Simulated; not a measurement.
# Ta4O10, r2SCAN: a self-consistent calculation at fixed positions

Program: an electronic-structure code (development build), plane waves with its own PAW datasets. The cell is strained, with displaced atoms. It was generated, and needn't be a real material.

## Input

Lengths are in Å, energies in eV and positions fractional. Keys for the starting density, mixing and convergence are left out.

```yaml
crystal:
  lattice:
    - [6.63682903, 2.42071034, -0.02627036]
    - [6.66583671, -2.49712048, -0.01543271]
    - [1.43453629, 0.00382231, -5.48853761]
  atoms:
    - { symbol: Ta, position: [0.38504697, 0.89275914, 0.73242238] }
    - { symbol: Ta, position: [0.10624592, 0.60911712, 0.76970036] }
    - { symbol: Ta, position: [0.61267601, 0.11642757, 0.26473792] }
    - { symbol: Ta, position: [0.89693825, 0.37443369, 0.2402874] }
    - { symbol: O, position: [0.10007823, 0.90907788, 0.74975261] }
    - { symbol: O, position: [0.92353845, 0.08635241, 0.23940123] }
    - { symbol: O, position: [0.43637131, 0.33522361, 0.00474859] }
    - { symbol: O, position: [0.66353383, 0.55110492, 0.49477112] }
    - { symbol: O, position: [0.53989572, 0.68114806, 0.98994362] }
    - { symbol: O, position: [0.33070502, 0.44154729, 0.51545202] }
    - { symbol: O, position: [0.73479664, 0.86679833, 0.64323862] }
    - { symbol: O, position: [0.12528229, 0.27486515, 0.83973479] }
    - { symbol: O, position: [0.24631676, 0.15794541, 0.34771614] }
    - { symbol: O, position: [0.86754502, 0.74803566, 0.14437658] }
kpoints:
  mp_grid: { grid: [4, 4, 4], shift: [0.5, 0.0, 0.5] }
magnetization:
  spin_polarized: false
scf:
  occupations: { method: fermi_dirac }
  lower_state_search: "off"
hamiltonian:
  pseudopotentials: { kind: paw }
  xc: r2scan
basis:
  ecutwfc: 500
```

## Result

- Free energy: -45477.5874 eV per cell, -3248.3991 eV per atom (its zero depends on the PAW datasets)
- Energy extrapolated to zero smearing: -45477.5874 eV per cell
- Valence electrons: 112
- k-points at the start of the run: 32
- Spin: not polarised

Electrons near each atom are the smooth valence density's integral over a sphere (radii in Å: Ta 1.40, O 0.95). The spheres may overlap, only waves up to 11 Å⁻¹ are summed, and the values aren't ionic charges.

| Atom | Electrons |
|---|---|
| Ta 1 | 12.20 |
| Ta 2 | 12.01 |
| Ta 3 | 11.89 |
| Ta 4 | 12.20 |
| O 5 | 5.76 |
| O 6 | 5.78 |
| O 7 | 5.90 |
| O 8 | 5.90 |
| O 9 | 5.93 |
| O 10 | 5.94 |
| O 11 | 5.79 |
| O 12 | 5.78 |
| O 13 | 5.83 |
| O 14 | 5.77 |

Long-wave Fourier components of the smooth valence density, as its integral over the cell times exp(-iG·r), in electrons:

| h k l | d, Å | Re | Im |
|---|---|---|---|
| 1 1 0 | 6.429 | -9.84 | -0.08 |
| 0 0 1 | 5.484 | -0.05 | 0.67 |
| 1 1 1 | 4.827 | 0.88 | -0.35 |
| 0 1 0 | 4.612 | 0.15 | -1.35 |
| 1 0 0 | 4.574 | 1.35 | -1.64 |
| 1 1 -1 | 3.728 | 0.17 | 1.97 |
| 0 1 1 | 3.693 | -25.2 | 0.19 |
| 1 0 1 | 3.690 | 25.3 | -1.47 |
| 0 1 -1 | 3.387 | 21.4 | 1.76 |
| 1 0 -1 | 3.359 | -19.5 | 0.39 |
| 1 2 0 | 3.251 | 2.68 | 0.00 |
| 2 2 0 | 3.215 | -29.1 | -3.14 |
| 2 1 0 | 3.212 | 1.09 | -0.16 |
| 2 2 1 | 3.147 | -0.27 | 0.43 |

This state isn't known to be the ground state.
